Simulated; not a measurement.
# O2EuRb, a composed functional: a self-consistent calculation at fixed positions

Program: an electronic-structure code (development build), plane waves with its own PAW datasets. The cell is a known structure type with other elements put in, at an estimated volume. It was generated, and needn't be a real material.

## Input

Lengths are in Å, energies in eV and positions fractional. Keys for the starting density, mixing and convergence are left out.

```yaml
crystal:
  lattice:
    - [3.61182824, 0.0, 0.0]
    - [-1.80591412, 3.12793763, 0.0]
    - [-1.80591412, 1.04264554, 6.77000059]
  atoms:
    - { symbol: O, position: [0.223, 0.777, 0.669] }
    - { symbol: O, position: [0.777, 0.223, 0.331] }
    - { symbol: Eu, position: [0.5, 0.5, 0.5], spin: 7.0 }
    - { symbol: Rb, position: [0.0, 0.0, 0.0] }
kpoints:
  mp_grid: { grid: [6, 6, 3], shift: [0, 0, 0] }
magnetization:
  spin_polarized: true
scf:
  occupations: { method: fermi_dirac }
hamiltonian:
  pseudopotentials: { kind: paw }
  xc: { preset: r2scan0, exx: 0.282 }
basis:
  ecutwfc: 500
```

## Result

- Free energy: -13196.4463 eV per cell, -3299.1116 eV per atom (its zero depends on the PAW datasets)
- Energy extrapolated to zero smearing: -13196.4463 eV per cell
- Valence electrons: 38
- k-points at the start of the run: 34
- Spin: collinear
- Total spin moment of the cell: about 6.0 μB

Electrons near each atom are the smooth valence density's integral over a sphere (radii in Å: O 0.95, Eu 1.40, Rb 1.40). The spheres may overlap, only waves up to 11 Å⁻¹ are summed, and the values aren't ionic charges. The spin moments are the program's own, from other spheres that don't overlap.

| Atom | Electrons | Spin moment, μB |
|---|---|---|
| O 1 | 5.69 | -0.05 |
| O 2 | 5.69 | -0.05 |
| Eu 3 | 14.64 | 5.94 |
| Rb 4 | 7.47 | 0.00 |

Long-wave Fourier components of the smooth valence density, as its integral over the cell times exp(-iG·r), in electrons:

| h k l | d, Å | Re | Im |
|---|---|---|---|
| 0 0 1 | 6.770 | -13.0 | 0.00 |
| 0 0 2 | 3.385 | 9.97 | 0.00 |
| 0 1 0 | 3.091 | -3.81 | 0.00 |
| 1 0 0 | 3.091 | -3.81 | 0.00 |
| 1 -1 -1 | 3.091 | -3.81 | 0.00 |
| 0 1 1 | 2.989 | 4.91 | 0.00 |
| 1 0 -1 | 2.989 | 4.91 | 0.00 |
| 1 -1 0 | 2.989 | 4.91 | 0.00 |
| 0 1 -1 | 2.663 | 18.7 | 0.00 |
| 1 0 1 | 2.663 | 18.7 | 0.00 |
| 1 -1 -2 | 2.663 | 18.7 | 0.00 |
| 0 1 2 | 2.478 | 1.09 | 0.00 |
| 1 0 -2 | 2.478 | 1.09 | 0.00 |
| 1 -1 1 | 2.478 | 1.09 | 0.00 |

This state isn't known to be the ground state.
